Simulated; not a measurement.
# Au4Ba2P8, PBE: a self-consistent calculation at fixed positions

Program: an electronic-structure code (development build), plane waves with its own PAW datasets. The cell is disordered. It was generated, and needn't be a real material.

## Input

Lengths are in Å, energies in eV and positions fractional. Keys for the starting density, mixing and convergence are left out.

```yaml
crystal:
  lattice:
    - [6.973097, 0.352816, 1.674367]
    - [-0.246995, 7.431978, 1.921451]
    - [-0.356476, -0.931125, 5.924179]
  atoms:
    - { symbol: Au, position: [0.810654, 0.05758, 0.052436] }
    - { symbol: Au, position: [0.286812, 0.466046, 0.645657] }
    - { symbol: Au, position: [0.536581, 0.325764, 0.279267] }
    - { symbol: Au, position: [0.626769, 0.33721, 0.800235] }
    - { symbol: Ba, position: [0.206882, 0.016506, 0.332067] }
    - { symbol: Ba, position: [0.899958, 0.61548, 0.44305] }
    - { symbol: P, position: [0.997748, 0.247949, 0.699287] }
    - { symbol: P, position: [0.777845, 0.122277, 0.489343] }
    - { symbol: P, position: [0.9053, 0.420376, 0.013878] }
    - { symbol: P, position: [0.238768, 0.461181, 0.094482] }
    - { symbol: P, position: [0.48876, 0.675481, 0.269873] }
    - { symbol: P, position: [0.370946, 0.022334, 0.825373] }
    - { symbol: P, position: [0.478367, 0.665006, 0.859832] }
    - { symbol: P, position: [0.568121, 0.881217, 0.528695] }
kpoints:
  mp_grid: { grid: [3, 3, 3], shift: [0.5, 0.5, 0.5] }
magnetization:
  spin_polarized: false
scf:
  occupations: { method: fermi_dirac, width: 0.0154 }
  lower_state_search: "off"
hamiltonian:
  pseudopotentials: { kind: paw }
  xc: pbe
basis:
  ecutwfc: 420
```

## Result

- Free energy: -70540.2235 eV per cell, -5038.5874 eV per atom (its zero depends on the PAW datasets)
- Energy extrapolated to zero smearing: -70540.2213 eV per cell
- Valence electrons: 136
- k-points at the start of the run: 14
- Spin: not polarised

Electrons near each atom are the smooth valence density's integral over a sphere (radii in Å: Au 1.40, Ba 1.40, P 1.39). The spheres may overlap, only waves up to 11 Å⁻¹ are summed, and the values aren't ionic charges.

| Atom | Electrons |
|---|---|
| Au 1 | 17.74 |
| Au 2 | 17.80 |
| Au 3 | 17.81 |
| Au 4 | 17.86 |
| Ba 5 | 7.42 |
| Ba 6 | 7.41 |
| P 7 | 4.45 |
| P 8 | 4.42 |
| P 9 | 4.31 |
| P 10 | 4.31 |
| P 11 | 4.32 |
| P 12 | 4.18 |
| P 13 | 4.32 |
| P 14 | 4.54 |

Long-wave Fourier components of the smooth valence density, as its integral over the cell times exp(-iG·r), in electrons:

| h k l | d, Å | Re | Im |
|---|---|---|---|
| 0 1 0 | 7.629 | -17.3 | -36.4 |
| 1 0 0 | 7.069 | -24.2 | 12.7 |
| 0 0 1 | 5.903 | -0.59 | 2.52 |
| 1 1 0 | 5.346 | 29.7 | 27.2 |
| 1 -1 0 | 5.038 | 2.60 | 3.33 |
| 1 0 1 | 4.932 | 9.38 | 16.0 |
| 0 1 1 | 4.880 | 17.4 | -23.9 |
| 0 1 -1 | 4.482 | 9.66 | 7.49 |
| 1 1 1 | 4.377 | 15.6 | 0.59 |
| 1 0 -1 | 4.214 | -2.78 | 19.9 |
| 1 -1 1 | 3.941 | -15.6 | 2.45 |
| 0 2 0 | 3.815 | 15.4 | 12.5 |
| 1 -1 -1 | 3.732 | 5.19 | 11.7 |
| 1 1 -1 | 3.647 | 13.1 | 0.13 |

This state isn't known to be the ground state.
